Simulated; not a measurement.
# Rh3SiTm, PBE: a self-consistent calculation at fixed positions

Program: an electronic-structure code (development build), plane waves with its own PAW datasets. The cell is a known structure type with other elements put in, at an estimated volume. It was generated, and needn't be a real material.

## Input

Lengths are in Å, energies in eV and positions fractional. Keys for the starting density, mixing and convergence are left out.

```yaml
crystal:
  lattice:
    - [4.282626, 0.0, 0.0]
    - [0.0, 4.282626, 0.0]
    - [0.0, 0.0, 4.282626]
  atoms:
    - { symbol: Rh, position: [0.0, 0.5, 0.5] }
    - { symbol: Rh, position: [0.5, 0.0, 0.5] }
    - { symbol: Rh, position: [0.5, 0.5, 0.0] }
    - { symbol: Si, position: [0.5, 0.5, 0.5] }
    - { symbol: Tm, position: [0.0, 0.0, 0.0] }
kpoints:
  mp_grid: { grid: [4, 4, 4], shift: [0.0, 0.0, 0.0] }
magnetization:
  spin_polarized: false
scf:
  occupations: { method: fermi_dirac }
  lower_state_search: "off"
hamiltonian:
  pseudopotentials: { kind: paw }
  xc: pbe
basis:
  ecutwfc: 420
```

## Result

- Free energy: -32757.6958 eV per cell, -6551.5392 eV per atom (its zero depends on the PAW datasets)
- Energy extrapolated to zero smearing: -32757.4299 eV per cell
- Valence electrons: 78
- k-points at the start of the run: 10
- Spin: not polarised

Electrons near each atom are the smooth valence density's integral over a sphere (radii in Å: Rh 1.40, Si 1.40, Tm 1.40). The spheres may overlap, only waves up to 11 Å⁻¹ are summed, and the values aren't ionic charges.

| Atom | Electrons |
|---|---|
| Rh 1 | 16.65 |
| Rh 2 | 16.65 |
| Rh 3 | 16.65 |
| Si 4 | 5.89 |
| Tm 5 | 20.92 |

Long-wave Fourier components of the smooth valence density, as its integral over the cell times exp(-iG·r), in electrons:

| h k l | d, Å | Re | Im |
|---|---|---|---|
| 0 0 1 | 4.283 | 2.99 | 0.00 |
| 0 1 0 | 4.283 | 2.99 | 0.00 |
| 1 0 0 | 4.283 | 2.99 | 0.00 |
| 0 1 1 | 3.028 | 6.12 | 0.00 |
| 0 1 -1 | 3.028 | 6.12 | 0.00 |
| 1 0 1 | 3.028 | 6.12 | 0.00 |
| 1 0 -1 | 3.028 | 6.12 | 0.00 |
| 1 1 0 | 3.028 | 6.12 | 0.00 |
| 1 -1 0 | 3.028 | 6.12 | 0.00 |
| 1 1 1 | 2.473 | 39.9 | 0.00 |
| 1 1 -1 | 2.473 | 39.9 | 0.00 |
| 1 -1 1 | 2.473 | 39.9 | 0.00 |
| 1 -1 -1 | 2.473 | 39.9 | 0.00 |
| 0 0 2 | 2.141 | 34.7 | 0.00 |

This state isn't known to be the ground state.
